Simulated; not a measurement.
# K2Ni2I6, a composed functional: a self-consistent calculation at fixed positions

Program: an electronic-structure code (development build), plane waves with its own PAW datasets. The cell is a known structure type with other elements put in, at an estimated volume. It was generated, and needn't be a real material.

## Input

Lengths are in Å, energies in eV and positions fractional. Keys for the starting density, mixing and convergence are left out.

```yaml
crystal:
  lattice:
    - [7.841538, 0.0, 0.0]
    - [-3.920769, 6.790974, 0.0]
    - [0.0, 0.0, 6.569233]
  atoms:
    - { symbol: K, position: [0.3333, 0.6667, 0.75] }
    - { symbol: K, position: [0.6666, 0.3333, 0.25] }
    - { symbol: Ni, position: [0.0, 0.0, 0.0] }
    - { symbol: Ni, position: [0.0, 0.0, 0.5] }
    - { symbol: I, position: [0.15948, 0.31895, 0.25] }
    - { symbol: I, position: [0.84053, 0.15948, 0.75] }
    - { symbol: I, position: [0.68105, 0.84053, 0.25] }
    - { symbol: I, position: [0.84052, 0.68105, 0.75] }
    - { symbol: I, position: [0.15947, 0.84052, 0.25] }
    - { symbol: I, position: [0.31895, 0.15947, 0.75] }
kpoints:
  mp_grid: { grid: [3, 3, 3], shift: [0.0, 0.0, 0.0] }
magnetization:
  spin_polarized: false
scf:
  occupations: { method: gaussian, width: 0.011 }
  lower_state_search: "off"
hamiltonian:
  pseudopotentials: { kind: paw }
  xc: { exchange: { pbe: 0.63, slater: 0.37 }, correlation: vwn5 }
basis:
  ecutwfc: 420
```

## Result

- Free energy: -59707.9378 eV per cell, -5970.7938 eV per atom (its zero depends on the PAW datasets)
- Energy extrapolated to zero smearing: -59707.9367 eV per cell
- Valence electrons: 156
- k-points at the start of the run: 8
- Spin: not polarised

Electrons near each atom are the smooth valence density's integral over a sphere (radii in Å: K 1.40, Ni 1.38, I 1.40). The spheres may overlap, only waves up to 11 Å⁻¹ are summed, and the values aren't ionic charges.

| Atom | Electrons |
|---|---|
| K 1 | 7.78 |
| K 2 | 7.78 |
| Ni 3 | 17.36 |
| Ni 4 | 17.36 |
| I 5 | 15.13 |
| I 6 | 15.13 |
| I 7 | 15.13 |
| I 8 | 15.13 |
| I 9 | 15.13 |
| I 10 | 15.13 |

Long-wave Fourier components of the smooth valence density, as its integral over the cell times exp(-iG·r), in electrons:

| h k l | d, Å | Re | Im |
|---|---|---|---|
| 0 1 0 | 6.791 | 46.0 | 0.00 |
| 1 0 0 | 6.791 | 46.0 | 0.00 |
| 1 -1 0 | 6.791 | 46.0 | 0.00 |
| 0 1 1 | 4.722 | 9.38 | 0.00 |
| 0 1 -1 | 4.722 | -9.38 | 0.00 |
| 1 0 1 | 4.722 | -9.38 | 0.00 |
| 1 0 -1 | 4.722 | 9.38 | 0.00 |
| 1 -1 1 | 4.722 | 9.38 | 0.00 |
| 1 -1 -1 | 4.722 | -9.38 | 0.00 |
| 1 1 0 | 3.921 | 17.9 | 0.00 |
| 1 -2 0 | 3.921 | 17.9 | 0.00 |
| 2 -1 0 | 3.921 | 17.9 | 0.01 |
| 0 2 0 | 3.396 | -10.1 | 0.00 |
| 2 0 0 | 3.396 | -10.1 | 0.00 |

This state isn't known to be the ground state.
